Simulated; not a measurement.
# Sb2Te4Sn, PBE: a self-consistent calculation at fixed positions

Program: an electronic-structure code (development build), plane waves with its own PAW datasets. The cell is strained, with displaced atoms. It was generated, and needn't be a real material.

## Input

Lengths are in Å, energies in eV and positions fractional. Keys for the starting density, mixing and convergence are left out.

```yaml
crystal:
  lattice:
    - [4.388143, 0.039239, -0.079314]
    - [-2.160089, 3.688487, -0.028599]
    - [-2.438536, 0.962233, 14.000462]
  atoms:
    - { symbol: Sb, position: [0.402033, 0.57289, 0.300111] }
    - { symbol: Sb, position: [0.545667, 0.432702, 0.707918] }
    - { symbol: Te, position: [0.168515, 0.876745, 0.43256] }
    - { symbol: Te, position: [0.841316, 0.117055, 0.559347] }
    - { symbol: Sn, position: [0.005838, 0.990144, 0.993867] }
    - { symbol: Te, position: [0.264388, 0.717655, 0.842327] }
    - { symbol: Te, position: [0.699903, 0.280024, 0.150542] }
kpoints:
  mp_grid: { grid: [5, 5, 2], shift: [0.5, 0.5, 0.0] }
magnetization:
  spin_polarized: false
scf:
  occupations: { method: fermi_dirac }
  lower_state_search: "off"
hamiltonian:
  pseudopotentials: { kind: paw }
  xc: pbe
basis:
  ecutwfc: 420
```

## Result

- Free energy: -46913.1354 eV per cell, -6701.8765 eV per atom (its zero depends on the PAW datasets)
- Energy extrapolated to zero smearing: -46913.1003 eV per cell
- Valence electrons: 108
- k-points at the start of the run: 26
- Spin: not polarised

Electrons near each atom are the smooth valence density's integral over a sphere (radii in Å: Sb 1.40, Te 1.40, Sn 1.40). The spheres may overlap, only waves up to 11 Å⁻¹ are summed, and the values aren't ionic charges.

| Atom | Electrons |
|---|---|
| Sb 1 | 12.89 |
| Sb 2 | 12.86 |
| Te 3 | 14.04 |
| Te 4 | 14.03 |
| Sn 5 | 11.98 |
| Te 6 | 14.04 |
| Te 7 | 14.00 |

Long-wave Fourier components of the smooth valence density, as its integral over the cell times exp(-iG·r), in electrons:

| h k l | d, Å | Re | Im |
|---|---|---|---|
| 0 0 1 | 13.970 | -5.76 | 0.39 |
| 0 0 2 | 6.985 | -0.23 | 2.56 |
| 0 0 3 | 4.657 | -5.00 | -2.39 |
| 1 0 -1 | 3.775 | -0.35 | 0.23 |
| 1 0 0 | 3.771 | -1.83 | -4.20 |
| 1 -1 -1 | 3.736 | -1.09 | -6.49 |
| 0 1 0 | 3.703 | 2.58 | 1.19 |
| 1 -1 0 | 3.680 | -2.65 | -0.47 |
| 0 1 1 | 3.627 | -5.87 | -0.61 |
| 1 -1 -2 | 3.542 | 3.90 | 0.65 |
| 0 1 -1 | 3.534 | 1.12 | 0.07 |
| 1 0 -2 | 3.530 | -4.17 | 0.38 |
| 1 0 1 | 3.519 | 3.41 | 1.65 |
| 0 0 4 | 3.492 | 0.55 | -0.88 |

This state isn't known to be the ground state.
